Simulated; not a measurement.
# Si2Tb, PBE: a self-consistent calculation at fixed positions

Program: an electronic-structure code (development build), plane waves with its own PAW datasets. The cell is a known structure type with other elements put in, then strained and with its atoms displaced. It was generated, and needn't be a real material.

## Input

Lengths are in Å, energies in eV and positions fractional. Keys for the starting density, mixing and convergence are left out.

```yaml
crystal:
  lattice:
    - [3.818938, -0.020365, 0.048426]
    - [-1.927106, 3.358695, -0.03227]
    - [0.052073, -0.010005, 4.153033]
  atoms:
    - { symbol: Si, position: [0.334369, 0.650905, 0.523995] }
    - { symbol: Si, position: [0.667955, 0.340557, 0.501643] }
    - { symbol: Tb, position: [0.968919, 0.965144, 0.009419] }
kpoints:
  mp_grid: { grid: [5, 5, 4], shift: [0.0, 0.5, 0.5] }
magnetization:
  spin_polarized: false
scf:
  occupations: { method: fermi_dirac }
  lower_state_search: "off"
hamiltonian:
  pseudopotentials: { kind: paw }
  xc: pbe
basis:
  ecutwfc: 420
```

## Result

- Free energy: -11211.9374 eV per cell, -3737.3125 eV per atom (its zero depends on the PAW datasets)
- Energy extrapolated to zero smearing: -11211.5723 eV per cell
- Valence electrons: 27
- k-points at the start of the run: 50
- Spin: not polarised

Electrons near each atom are the smooth valence density's integral over a sphere (radii in Å: Si 1.40, Tb 1.40). The spheres may overlap, only waves up to 11 Å⁻¹ are summed, and the values aren't ionic charges.

| Atom | Electrons |
|---|---|
| Si 1 | 3.93 |
| Si 2 | 3.92 |
| Tb 3 | 17.01 |

Long-wave Fourier components of the smooth valence density, as its integral over the cell times exp(-iG·r), in electrons:

| h k l | d, Å | Re | Im |
|---|---|---|---|
| 0 0 1 | 4.152 | 10.1 | -0.51 |
| 0 1 0 | 3.348 | 10.6 | 2.71 |
| 1 -1 0 | 3.332 | 11.3 | -0.26 |
| 1 0 0 | 3.302 | 10.8 | 2.45 |
| 1 -1 1 | 2.630 | 10.9 | -0.92 |
| 0 1 -1 | 2.612 | 10.8 | 2.93 |
| 1 0 1 | 2.609 | 11.0 | 1.33 |
| 0 1 1 | 2.601 | 10.8 | 1.60 |
| 1 -1 -1 | 2.568 | 10.8 | 0.39 |
| 1 0 -1 | 2.560 | 10.3 | 2.58 |
| 0 0 2 | 2.076 | 8.20 | -0.98 |
| 1 -2 0 | 1.936 | 7.07 | -1.76 |
| 1 1 0 | 1.918 | 6.55 | 2.92 |
| 2 -1 0 | 1.909 | 6.97 | 1.24 |

This state isn't known to be the ground state.
